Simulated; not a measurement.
# N8, a composed functional: a self-consistent calculation at fixed positions

Program: an electronic-structure code (development build), plane waves with its own PAW datasets. The cell is strained, with displaced atoms. It was generated, and needn't be a real material.

## Input

Lengths are in Å, energies in eV and positions fractional. Keys for the starting density, mixing and convergence are left out.

```yaml
crystal:
  lattice:
    - [5.72276649, -0.04017294, 0.0124897]
    - [-0.04017294, 5.72138097, 0.1122339]
    - [0.0124897, 0.1122339, 5.48250269]
  atoms:
    - { symbol: "N", position: [0.07719499, 0.04818676, 0.04659656] }
    - { symbol: "N", position: [0.44327562, 0.92827254, 0.55703533] }
    - { symbol: "N", position: [0.5696898, 0.44679194, 0.93973788] }
    - { symbol: "N", position: [0.94870902, 0.56597264, 0.44233586] }
    - { symbol: "N", position: [0.9546074, 0.9435042, 0.94376677] }
    - { symbol: "N", position: [0.55058254, 0.04032171, 0.44662429] }
    - { symbol: "N", position: [0.4382401, 0.53822667, 0.04325471] }
    - { symbol: "N", position: [0.06432599, 0.43623586, 0.56085869] }
kpoints:
  mp_grid: { grid: [3, 3, 4], shift: [0.5, 0.0, 0.0] }
magnetization:
  spin_polarized: false
scf:
  occupations: { method: methfessel_paxton, width: 0.0297 }
  lower_state_search: "off"
hamiltonian:
  pseudopotentials: { kind: paw }
  xc: { exchange: b88, correlation: pbe }
basis:
  ecutwfc: 420
```

## Result

- Free energy: -3079.4052 eV per cell, -384.9256 eV per atom (its zero depends on the PAW datasets)
- Energy extrapolated to zero smearing: -3079.4052 eV per cell
- Valence electrons: 40
- k-points at the start of the run: 19
- Spin: not polarised

Electrons near each atom are the smooth valence density's integral over a sphere (radii in Å: N 1.02). The spheres may overlap, only waves up to 11 Å⁻¹ are summed, and the values aren't ionic charges.

| Atom | Electrons |
|---|---|
| N 1 | 5.58 |
| N 2 | 5.72 |
| N 3 | 5.57 |
| N 4 | 5.24 |
| N 5 | 5.58 |
| N 6 | 5.72 |
| N 7 | 5.57 |
| N 8 | 5.24 |

Long-wave Fourier components of the smooth valence density, as its integral over the cell times exp(-iG·r), in electrons:

| h k l | d, Å | Re | Im |
|---|---|---|---|
| 1 0 0 | 5.722 | -0.04 | -1.11 |
| 0 1 0 | 5.718 | 0.05 | 0.69 |
| 0 0 1 | 5.479 | 0.22 | 0.86 |
| 1 -1 0 | 4.074 | 0.30 | -0.60 |
| 0 1 1 | 4.038 | -0.21 | -1.11 |
| 1 1 0 | 4.016 | -0.12 | -0.58 |
| 1 0 1 | 3.967 | 0.19 | -0.28 |
| 1 0 -1 | 3.948 | 0.27 | -0.15 |
| 0 1 -1 | 3.879 | -0.40 | -0.60 |
| 1 -1 -1 | 3.309 | 23.1 | -2.09 |
| 1 1 1 | 3.289 | 23.3 | 0.69 |
| 1 -1 1 | 3.231 | 21.8 | -1.43 |
| 1 1 -1 | 3.192 | 21.8 | -0.66 |
| 2 0 0 | 2.861 | 17.8 | -1.26 |

This state isn't known to be the ground state.
